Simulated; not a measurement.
# SrCl2, a composed functional: a self-consistent calculation at fixed positions

Program: an electronic-structure code (development build), plane waves with its own PAW datasets. The cell matches entry 1010899 of the Crystallography Open Database, at 0.978 times its volume per atom.

## Input

Lengths are in Å, energies in eV and positions fractional. Keys for the starting density, mixing and convergence are left out.

```yaml
crystal:
  lattice:
    - [0.0, 3.474423, 3.474423]
    - [3.474423, 0.0, 3.474423]
    - [3.474423, 3.474423, 0.0]
  atoms:
    - { symbol: Sr, position: [0.0, 0.0, 0.0] }
    - { symbol: Cl, position: [0.25, 0.25, 0.25] }
    - { symbol: Cl, position: [0.75, 0.75, 0.75] }
kpoints:
  mp_grid: { grid: [3, 3, 3], shift: [0, 0, 0] }
magnetization:
  spin_polarized: false
scf:
  occupations: { method: fermi_dirac }
hamiltonian:
  pseudopotentials: { kind: paw }
  xc:
    exchange: pbe
    correlation: pbe
    exx: { coeff: 0.419, omega: 0.311 }
basis:
  ecutwfc: 420
```

## Result

The hybrid ran on the mesh above. Its free energy and density were then corrected to a 5×5×5 mesh, by adding the change that a PBE run showed between the two meshes.

- Free energy: -5717.6162 eV per cell, -1905.8721 eV per atom (its zero depends on the PAW datasets)
- Valence electrons: 24
- k-points at the start of the run: 4
- Spin: not polarised

Electrons near each atom are the smooth valence density's integral over a sphere (radii in Å: Sr 1.40, Cl 1.28). The spheres may overlap, only waves up to 11 Å⁻¹ are summed, and the values aren't ionic charges.

| Atom | Electrons |
|---|---|
| Sr 1 | 7.94 |
| Cl 2 | 6.30 |
| Cl 3 | 6.30 |

Long-wave Fourier components of the smooth valence density, as its integral over the cell times exp(-iG·r), in electrons:

| h k l | d, Å | Re | Im |
|---|---|---|---|
| 0 1 0 | 4.012 | 6.08 | 0.00 |
| 1 0 0 | 4.012 | 6.08 | 0.00 |
| 0 0 1 | 4.012 | 6.08 | 0.00 |
| 1 1 1 | 4.012 | 6.08 | 0.00 |
| 0 1 1 | 3.474 | -3.21 | 0.00 |
| 1 0 1 | 3.474 | -3.21 | 0.00 |
| 1 1 0 | 3.474 | -3.21 | 0.00 |
| 1 -1 0 | 2.457 | 8.49 | 0.00 |
| 0 1 -1 | 2.457 | 8.49 | 0.00 |
| 1 0 -1 | 2.457 | 8.49 | 0.00 |
| 1 2 1 | 2.457 | 8.49 | 0.00 |
| 2 1 1 | 2.457 | 8.49 | 0.00 |
| 1 1 2 | 2.457 | 8.49 | 0.00 |
| 0 2 1 | 2.095 | 2.59 | 0.00 |

This state isn't known to be the ground state.
